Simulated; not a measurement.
# Ag4In2La2, a composed functional: a self-consistent calculation at fixed positions

Program: an electronic-structure code (development build), plane waves with its own PAW datasets. The cell is disordered. It was generated, and needn't be a real material.

## Input

Lengths are in Å, energies in eV and positions fractional. Keys for the starting density, mixing and convergence are left out.

```yaml
crystal:
  lattice:
    - [5.916715, 0.750946, 0.028571]
    - [-0.516108, 5.770682, -0.740978]
    - [-1.039948, -0.442171, 5.821774]
  atoms:
    - { symbol: Ag, position: [0.395986, 0.041698, 0.135198] }
    - { symbol: Ag, position: [0.614866, 0.511149, 0.278841] }
    - { symbol: Ag, position: [0.157436, 0.223751, 0.765261] }
    - { symbol: Ag, position: [0.709117, 0.056158, 0.742344] }
    - { symbol: In, position: [0.837183, 0.581155, 0.750271] }
    - { symbol: In, position: [0.056001, 0.437167, 0.185914] }
    - { symbol: La, position: [0.918817, 0.959521, 0.279582] }
    - { symbol: La, position: [0.318103, 0.691765, 0.661575] }
kpoints:
  mp_grid: { grid: [3, 3, 3], shift: [0.5, 0.0, 0.0] }
magnetization:
  spin_polarized: false
scf:
  occupations: { method: cold, width: 0.01 }
  lower_state_search: "off"
hamiltonian:
  pseudopotentials: { kind: paw }
  xc: { exchange: r2scan, correlation: pbe }
basis:
  ecutwfc: 500
```

## Result

- Free energy: -54164.7938 eV per cell, -6770.5992 eV per atom (its zero depends on the PAW datasets)
- Energy extrapolated to zero smearing: -54164.7938 eV per cell
- Valence electrons: 124
- k-points at the start of the run: 14
- Spin: not polarised

Electrons near each atom are the smooth valence density's integral over a sphere (radii in Å: Ag 1.40, In 1.40, La 1.40). The spheres may overlap, only waves up to 11 Å⁻¹ are summed, and the values aren't ionic charges.

| Atom | Electrons |
|---|---|
| Ag 1 | 18.05 |
| Ag 2 | 18.04 |
| Ag 3 | 18.17 |
| Ag 4 | 18.03 |
| In 5 | 11.57 |
| In 6 | 11.61 |
| La 7 | 8.24 |
| La 8 | 8.26 |

Long-wave Fourier components of the smooth valence density, as the integral over the cell of the density times exp(-iG·r), in electrons:

| h k l | d, Å | Re | Im |
|---|---|---|---|
| 1 0 0 | 5.868 | -1.38 | 5.33 |
| 0 1 0 | 5.743 | 3.20 | -15.0 |
| 0 0 1 | 5.740 | 7.49 | 4.18 |
| 1 0 -1 | 4.518 | 1.45 | -22.9 |
| 0 1 -1 | 4.481 | 2.03 | -21.8 |
| 1 1 0 | 4.112 | -20.4 | -13.0 |
| 1 -1 0 | 4.097 | 2.25 | 0.15 |
| 1 1 -1 | 3.829 | -8.19 | 3.87 |
| 1 0 1 | 3.786 | -3.94 | 5.45 |
| 0 1 1 | 3.739 | 15.2 | 4.67 |
| 1 -1 1 | 3.344 | -28.4 | -7.15 |
| 1 -1 -1 | 3.326 | 13.6 | -3.73 |
| 1 1 1 | 3.005 | -26.0 | -10.6 |
| 2 0 0 | 2.934 | -9.03 | -10.1 |

This state isn't known to be the ground state.
